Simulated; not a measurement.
# Al11Mn4, a composed functional: a self-consistent calculation at fixed positions

Program: an electronic-structure code (development build), plane waves with its own PAW datasets. The cell is strained, with displaced atoms. It was generated, and needn't be a real material.

## Input

Lengths are in Å, energies in eV and positions fractional. Keys for the starting density, mixing and convergence are left out.

```yaml
crystal:
  lattice:
    - [4.960313, 0.028092, 0.072549]
    - [-2.201695, 8.161296, -0.151636]
    - [-0.823968, -0.253022, 4.830077]
  atoms:
    - { symbol: Al, position: [0.731901, 0.368791, 0.180668] }
    - { symbol: Al, position: [0.298287, 0.630487, 0.804571] }
    - { symbol: Al, position: [0.015507, 0.003916, 0.0171] }
    - { symbol: Al, position: [0.912728, 0.124059, 0.482279] }
    - { symbol: Al, position: [0.096447, 0.865772, 0.51382] }
    - { symbol: Mn, position: [0.848976, 0.395499, 0.72543] }
    - { symbol: Mn, position: [0.143312, 0.618463, 0.325145] }
    - { symbol: Al, position: [0.177318, 0.309175, 0.050143] }
    - { symbol: Al, position: [0.806659, 0.674493, 0.929678] }
    - { symbol: Al, position: [0.533883, 0.128768, 0.83407] }
    - { symbol: Al, position: [0.461027, 0.880189, 0.124838] }
    - { symbol: Mn, position: [0.373175, 0.12966, 0.34103] }
    - { symbol: Mn, position: [0.611878, 0.872591, 0.689751] }
    - { symbol: Al, position: [0.35873, 0.368275, 0.593227] }
    - { symbol: Al, position: [0.682166, 0.616109, 0.425524] }
kpoints:
  mp_grid: { grid: [4, 3, 4], shift: [0.5, 0.5, 0.5] }
magnetization:
  spin_polarized: false
scf:
  occupations: { method: fermi_dirac }
  lower_state_search: "off"
hamiltonian:
  pseudopotentials: { kind: paw }
  xc: { exchange: pbe, correlation: pbe }
basis:
  ecutwfc: 420
```

## Result

- Free energy: -21509.7413 eV per cell, -1433.9828 eV per atom (its zero depends on the PAW datasets)
- Energy extrapolated to zero smearing: -21509.6500 eV per cell
- Valence electrons: 93
- k-points at the start of the run: 24
- Spin: not polarised

Electrons near each atom are the smooth valence density's integral over a sphere (radii in Å: Al 1.40, Mn 1.40). The spheres may overlap, only waves up to 11 Å⁻¹ are summed, and the values aren't ionic charges.

| Atom | Electrons |
|---|---|
| Al 1 | 2.64 |
| Al 2 | 2.72 |
| Al 3 | 2.73 |
| Al 4 | 2.47 |
| Al 5 | 2.58 |
| Mn 6 | 15.02 |
| Mn 7 | 14.94 |
| Al 8 | 2.61 |
| Al 9 | 2.62 |
| Al 10 | 2.63 |
| Al 11 | 2.54 |
| Mn 12 | 15.28 |
| Mn 13 | 15.18 |
| Al 14 | 2.71 |
| Al 15 | 2.68 |

Long-wave Fourier components of the smooth valence density, as its integral over the cell times exp(-iG·r), in electrons:

| h k l | d, Å | Re | Im |
|---|---|---|---|
| 0 1 0 | 8.157 | -1.58 | 0.50 |
| 0 0 1 | 4.838 | -17.9 | 2.91 |
| 1 0 0 | 4.731 | -3.27 | -0.45 |
| 1 -1 0 | 4.656 | -22.5 | -2.40 |
| 0 1 -1 | 4.287 | -0.05 | -0.18 |
| 0 2 0 | 4.078 | 2.30 | -0.61 |
| 0 1 1 | 4.045 | -2.84 | -2.13 |
| 1 0 -1 | 3.702 | 33.1 | 6.22 |
| 1 1 0 | 3.694 | -21.1 | -1.45 |
| 1 -2 0 | 3.589 | 34.9 | 3.67 |
| 1 -1 -1 | 3.586 | 21.5 | 3.87 |
| 0 2 -1 | 3.225 | 37.2 | 3.49 |
| 1 1 -1 | 3.191 | -11.5 | -2.08 |
| 1 -1 1 | 3.163 | -9.43 | 0.16 |

This state isn't known to be the ground state.
